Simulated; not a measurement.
# CaCoO3, PBE with spin-orbit coupling: a self-consistent calculation at fixed positions

Program: an electronic-structure code (development build), plane waves with its own PAW datasets. The cell is a known structure type with other elements put in, at an estimated volume. It was generated, and needn't be a real material.

## Input

Lengths are in Å, energies in eV and positions fractional. Keys for the starting density, mixing and convergence are left out.

```yaml
crystal:
  lattice:
    - [3.86510527, 0.0, 0.0]
    - [0.0, 3.86510527, 0.0]
    - [0.0, 0.0, 3.86510527]
  atoms:
    - { symbol: Ca, position: [0.0, 0.0, 0.0] }
    - { symbol: Co, position: [0.5, 0.5, 0.5], spin: 3, spin_axis: [0.18325, -0.07996, -0.97981] }
    - { symbol: O, position: [0.0, 0.5, 0.5] }
    - { symbol: O, position: [0.5, 0.0, 0.5] }
    - { symbol: O, position: [0.5, 0.5, 0.0] }
kpoints:
  mp_grid: { grid: [5, 5, 5], shift: [0.5, 0.5, 0.5] }
magnetization:
  noncollinear: true
  spin_orbit: true
scf:
  occupations: { method: fermi_dirac }
hamiltonian:
  pseudopotentials: { kind: paw_fr }
  xc: pbe
basis:
  ecutwfc: 420
```

## Result

- Free energy: -8646.4389 eV per cell, -1729.2878 eV per atom (its zero depends on the PAW datasets)
- Energy extrapolated to zero smearing: -8646.3747 eV per cell
- Valence electrons: 45
- k-points at the start of the run: 63
- Spin: spinor wavefunctions
- Total spin moment of the cell: about (0.5, -0.2, -2.7) μB

Electrons near each atom are the smooth valence density's integral over a sphere (radii in Å: Ca 1.40, Co 1.39, O 0.95). The spheres may overlap, only waves up to 11 Å⁻¹ are summed, and the values aren't ionic charges. The spin moments are the program's own, under a smooth weight round each atom that overlaps its neighbours', so an atom can show some of a neighbour's spin and they needn't add up to the total.

| Atom | Electrons | Spin moment (x, y, z), μB |
|---|---|---|
| Ca 1 | 8.26 | 0.00, 0.00, -0.01 |
| Co 2 | 17.46 | 0.37, -0.16, -1.97 |
| O 3 | 5.61 | 0.07, -0.03, -0.37 |
| O 4 | 5.61 | 0.07, -0.03, -0.37 |
| O 5 | 5.61 | 0.07, -0.03, -0.37 |

Long-wave Fourier components of the smooth valence density, as the integral over the cell of the density times exp(-iG·r), in electrons:

| h k l | d, Å | Re | Im |
|---|---|---|---|
| 0 0 1 | 3.865 | -12.1 | 0.00 |
| 0 1 0 | 3.865 | -12.1 | 0.00 |
| 1 0 0 | 3.865 | -12.1 | 0.00 |
| 0 1 1 | 2.733 | 12.7 | 0.00 |
| 0 1 -1 | 2.733 | 12.7 | 0.00 |
| 1 0 1 | 2.733 | 12.7 | 0.00 |
| 1 0 -1 | 2.733 | 12.7 | 0.00 |
| 1 1 0 | 2.733 | 12.7 | 0.00 |
| 1 -1 0 | 2.733 | 12.7 | 0.00 |
| 1 1 1 | 2.232 | 4.15 | 0.00 |
| 1 1 -1 | 2.232 | 4.15 | 0.00 |
| 1 -1 1 | 2.232 | 4.15 | 0.00 |
| 1 -1 -1 | 2.232 | 4.15 | 0.00 |
| 0 0 2 | 1.933 | 21.1 | 0.00 |

This state isn't known to be the ground state.
